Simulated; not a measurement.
# CeSe2Rb, PBE: a self-consistent calculation at fixed positions

Program: an electronic-structure code (development build), plane waves with its own PAW datasets. The cell is a known structure type with other elements put in, then strained and with its atoms displaced. It was generated, and needn't be a real material.

## Input

Lengths are in Å, energies in eV and positions fractional. Keys for the starting density, mixing and convergence are left out.

```yaml
crystal:
  lattice:
    - [2.166625, 3.725991, -0.038543]
    - [-2.249834, 3.774031, 0.020449]
    - [-0.078015, -2.518734, 7.99245]
  atoms:
    - { symbol: Ce, position: [0.47342, 0.532002, 0.52149] }
    - { symbol: Se, position: [0.251454, 0.247275, 0.684079] }
    - { symbol: Se, position: [0.820691, 0.747843, 0.304303] }
    - { symbol: Rb, position: [0.044794, 0.992626, 0.007638] }
kpoints:
  mp_grid: { grid: [5, 5, 3], shift: [0.5, 0.5, 0.0] }
magnetization:
  spin_polarized: false
scf:
  occupations: { method: fermi_dirac }
  lower_state_search: "off"
hamiltonian:
  pseudopotentials: { kind: paw }
  xc: pbe
basis:
  ecutwfc: 420
```

## Result

- Free energy: -20787.3478 eV per cell, -5196.8370 eV per atom (its zero depends on the PAW datasets)
- Energy extrapolated to zero smearing: -20787.1906 eV per cell
- Valence electrons: 53
- k-points at the start of the run: 38
- Spin: not polarised

Electrons near each atom are the smooth valence density's integral over a sphere (radii in Å: Ce 1.40, Se 1.40, Rb 1.40). The spheres may overlap, only waves up to 11 Å⁻¹ are summed, and the values aren't ionic charges.

| Atom | Electrons |
|---|---|
| Ce 1 | 9.37 |
| Se 2 | 15.20 |
| Se 3 | 15.08 |
| Rb 4 | 7.46 |

Long-wave Fourier components of the smooth valence density, as its integral over the cell times exp(-iG·r), in electrons:

| h k l | d, Å | Re | Im |
|---|---|---|---|
| 0 0 1 | 7.984 | -13.5 | 0.54 |
| 0 0 2 | 3.992 | -6.66 | -3.70 |
| 0 1 0 | 3.805 | -0.80 | 1.53 |
| 1 0 0 | 3.708 | 4.22 | -3.72 |
| 1 1 -1 | 3.707 | 2.86 | -2.59 |
| 0 1 -1 | 3.636 | -11.6 | 0.55 |
| 1 0 -1 | 3.621 | -12.6 | 6.92 |
| 1 1 0 | 3.573 | -12.3 | 3.63 |
| 0 1 1 | 3.264 | 31.1 | -0.62 |
| 1 1 -2 | 3.185 | 28.1 | -4.95 |
| 1 0 1 | 3.153 | 27.6 | -4.82 |
| 1 0 -2 | 2.999 | 10.6 | -6.09 |
| 0 1 -2 | 2.967 | 14.4 | -0.57 |
| 1 1 1 | 2.945 | 11.4 | -2.52 |

This state isn't known to be the ground state.
